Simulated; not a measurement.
# TiSe, HSE06: a self-consistent calculation at fixed positions

Program: an electronic-structure code (development build), plane waves with its own PAW datasets. The cell is a known structure type with other elements put in, at an estimated volume. It was generated, and needn't be a real material.

## Input

Lengths are in Å, energies in eV and positions fractional. Keys for the starting density, mixing and convergence are left out.

```yaml
crystal:
  lattice:
    - [0.0, 2.659728, 2.659728]
    - [2.659728, 0.0, 2.659728]
    - [2.659728, 2.659728, 0.0]
  atoms:
    - { symbol: Ti, position: [0.0, 0.0, 0.0], spin: 1.0 }
    - { symbol: Se, position: [0.5, 0.5, 0.5], spin: 0.0 }
kpoints:
  mp_grid: { grid: [6, 6, 6], shift: [0, 0, 0] }
magnetization:
  spin_polarized: true
scf:
  occupations: { method: fermi_dirac, width: 0.0777 }
hamiltonian:
  pseudopotentials: { kind: paw }
  xc: hse06
basis:
  ecutwfc: 420
```

## Result

- Free energy: -7971.7999 eV per cell, -3985.9000 eV per atom (its zero depends on the PAW datasets)
- Energy extrapolated to zero smearing: -7971.7962 eV per cell
- Valence electrons: 28
- k-points at the start of the run: 16
- Spin: collinear
- Total spin moment of the cell: about 2.0 μB

Electrons near each atom are the smooth valence density's integral over a sphere (radii in Å: Ti 1.40, Se 1.40). The spheres may overlap, only waves up to 11 Å⁻¹ are summed, and the values aren't ionic charges. The spin moments are the program's own, from other spheres that don't overlap.

| Atom | Electrons | Spin moment, μB |
|---|---|---|
| Ti 1 | 10.84 | 1.54 |
| Se 2 | 15.37 | 0.02 |

Long-wave Fourier components of the smooth valence density, as the integral over the cell of the density times exp(-iG·r), in electrons:

| h k l | d, Å | Re | Im |
|---|---|---|---|
| 0 1 0 | 3.071 | -3.65 | 0.00 |
| 1 0 0 | 3.071 | -3.65 | 0.00 |
| 1 1 1 | 3.071 | -3.60 | 0.00 |
| 0 0 1 | 3.071 | -3.65 | 0.00 |
| 0 1 1 | 2.660 | 16.7 | 0.00 |
| 1 0 1 | 2.660 | 16.7 | 0.00 |
| 1 1 0 | 2.660 | 16.7 | 0.00 |
| 1 -1 0 | 1.881 | 11.7 | 0.00 |
| 0 1 -1 | 1.881 | 11.7 | 0.00 |
| 1 0 -1 | 1.881 | 11.7 | 0.00 |
| 1 2 1 | 1.881 | 11.9 | 0.00 |
| 2 1 1 | 1.881 | 11.9 | 0.00 |
| 1 1 2 | 1.881 | 11.9 | 0.00 |
| 0 2 1 | 1.604 | -2.52 | 0.00 |

This state isn't known to be the ground state.
